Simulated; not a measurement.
# Sn4La4, a composed functional: a self-consistent calculation at fixed positions

Program: an electronic-structure code (development build), plane waves with its own PAW datasets. The cell is a known structure type with other elements put in, at an estimated volume. It was generated, and needn't be a real material.

## Input

Lengths are in Å, energies in eV and positions fractional. Keys for the starting density, mixing and convergence are left out.

```yaml
crystal:
  lattice:
    - [6.017231, 0.0, 0.0]
    - [0.0, 6.017231, 0.0]
    - [0.0, 0.0, 6.017231]
  atoms:
    - { symbol: Sn, position: [0.845, 0.845, 0.845] }
    - { symbol: Sn, position: [0.655, 0.155, 0.345] }
    - { symbol: Sn, position: [0.345, 0.655, 0.155] }
    - { symbol: Sn, position: [0.155, 0.345, 0.655] }
    - { symbol: La, position: [0.155, 0.155, 0.155] }
    - { symbol: La, position: [0.345, 0.845, 0.655] }
    - { symbol: La, position: [0.655, 0.345, 0.845] }
    - { symbol: La, position: [0.845, 0.655, 0.345] }
kpoints:
  mp_grid: { grid: [3, 3, 3], shift: [0.0, 0.0, 0.0] }
magnetization:
  spin_polarized: false
scf:
  occupations: { method: fermi_dirac }
  lower_state_search: "off"
hamiltonian:
  pseudopotentials: { kind: paw }
  xc: { exchange: r2scan, correlation: pbesol }
basis:
  ecutwfc: 500
```

## Result

- Free energy: -49294.0480 eV per cell, -6161.7560 eV per atom (its zero depends on the PAW datasets)
- Energy extrapolated to zero smearing: -49293.9363 eV per cell
- Valence electrons: 100
- k-points at the start of the run: 4
- Spin: not polarised

Electrons near each atom are the smooth valence density's integral over a sphere (radii in Å: Sn 1.40, La 1.40). The spheres may overlap, only waves up to 11 Å⁻¹ are summed, and the values aren't ionic charges.

| Atom | Electrons |
|---|---|
| Sn 1 | 12.44 |
| Sn 2 | 12.44 |
| Sn 3 | 12.44 |
| Sn 4 | 12.44 |
| La 5 | 8.34 |
| La 6 | 8.34 |
| La 7 | 8.34 |
| La 8 | 8.34 |

Long-wave Fourier components of the smooth valence density, as the integral over the cell of the density times exp(-iG·r), in electrons:

| h k l | d, Å | Re | Im |
|---|---|---|---|
| 0 1 1 | 4.255 | 0.00 | 7.75 |
| 0 1 -1 | 4.255 | 0.00 | 7.75 |
| 1 0 1 | 4.255 | 0.00 | 7.75 |
| 1 0 -1 | 4.255 | 0.00 | -7.75 |
| 1 1 0 | 4.255 | 0.00 | 7.75 |
| 1 -1 0 | 4.255 | 0.00 | 7.75 |
| 1 1 1 | 3.474 | 10.3 | -9.66 |
| 1 1 -1 | 3.474 | 10.3 | 9.66 |
| 1 -1 1 | 3.474 | 10.3 | 9.66 |
| 1 -1 -1 | 3.474 | 10.3 | -9.66 |
| 0 0 2 | 3.009 | -18.1 | 0.00 |
| 0 2 0 | 3.009 | -18.1 | 0.00 |
| 2 0 0 | 3.009 | -18.1 | 0.00 |
| 0 1 2 | 2.691 | 0.00 | 8.48 |

This state isn't known to be the ground state.
